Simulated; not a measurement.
# Te6Rb2Hf2Au2, PBE: a self-consistent calculation at fixed positions

Program: an electronic-structure code (development build), plane waves with its own PAW datasets. The cell is a known structure type with other elements put in, then strained and with its atoms displaced. It was generated, and needn't be a real material.

## Input

Lengths are in Å, energies in eV and positions fractional. Keys for the starting density, mixing and convergence are left out.

```yaml
crystal:
  lattice:
    - [9.007848, 0.003146, -0.000542]
    - [0.001474, 4.222298, 0.001925]
    - [-3.985804, 0.003226, 10.151233]
  atoms:
    - { symbol: Te, position: [0.09274, 0.758607, 0.843882] }
    - { symbol: Te, position: [0.887849, 0.301574, 0.15522] }
    - { symbol: Rb, position: [0.770386, 0.244861, 0.711855] }
    - { symbol: Rb, position: [0.249148, 0.687259, 0.304397] }
    - { symbol: Te, position: [0.451735, 0.311488, 0.120728] }
    - { symbol: Te, position: [0.5067, 0.695254, 0.834927] }
    - { symbol: Hf, position: [0.696831, 0.846546, 0.165167] }
    - { symbol: Hf, position: [0.321728, 0.271837, 0.843037] }
    - { symbol: Te, position: [0.763297, 0.702243, 0.450711] }
    - { symbol: Te, position: [0.299847, 0.241258, 0.566784] }
    - { symbol: Au, position: [0.059676, 0.736595, 0.619303] }
    - { symbol: Au, position: [0.977785, 0.215876, 0.413963] }
kpoints:
  mp_grid: { grid: [2, 4, 2], shift: [0.5, 0.0, 0.0] }
magnetization:
  spin_polarized: false
scf:
  occupations: { method: fermi_dirac }
  lower_state_search: "off"
hamiltonian:
  pseudopotentials: { kind: paw }
  xc: pbe
basis:
  ecutwfc: 420
```

## Result

- Free energy: -106161.7583 eV per cell, -8846.8132 eV per atom (its zero depends on the PAW datasets)
- Energy extrapolated to zero smearing: -106161.7405 eV per cell
- Valence electrons: 204
- k-points at the start of the run: 8
- Spin: not polarised

Electrons near each atom are the smooth valence density's integral over a sphere (radii in Å: Te 1.40, Rb 1.40, Hf 1.40, Au 1.40). The spheres may overlap, only waves up to 11 Å⁻¹ are summed, and the values aren't ionic charges.

| Atom | Electrons |
|---|---|
| Te 1 | 14.39 |
| Te 2 | 14.32 |
| Rb 3 | 7.48 |
| Rb 4 | 7.48 |
| Te 5 | 14.25 |
| Te 6 | 14.35 |
| Hf 7 | 23.84 |
| Hf 8 | 24.02 |
| Te 9 | 14.16 |
| Te 10 | 14.14 |
| Au 11 | 18.03 |
| Au 12 | 17.85 |

Long-wave Fourier components of the smooth valence density, as its integral over the cell times exp(-iG·r), in electrons:

| h k l | d, Å | Re | Im |
|---|---|---|---|
| 0 0 1 | 10.151 | 0.15 | 6.84 |
| 1 0 0 | 8.384 | 7.94 | -4.74 |
| 1 0 -1 | 8.074 | -88.6 | 2.90 |
| 1 0 1 | 5.545 | 11.1 | -3.08 |
| 1 0 -2 | 5.280 | -18.5 | -2.80 |
| 0 0 2 | 5.075 | -17.5 | -3.41 |
| 2 0 -1 | 4.498 | 0.06 | -6.39 |
| 0 1 0 | 4.222 | -5.81 | -3.46 |
| 2 0 0 | 4.192 | -8.58 | 14.4 |
| 2 0 -2 | 4.037 | 11.7 | 0.10 |
| 0 1 1 | 3.900 | -4.07 | -11.3 |
| 0 1 -1 | 3.897 | 2.14 | 4.50 |
| 1 0 2 | 3.774 | 35.6 | 0.53 |
| 1 1 0 | 3.773 | -23.0 | 17.6 |

This state isn't known to be the ground state.
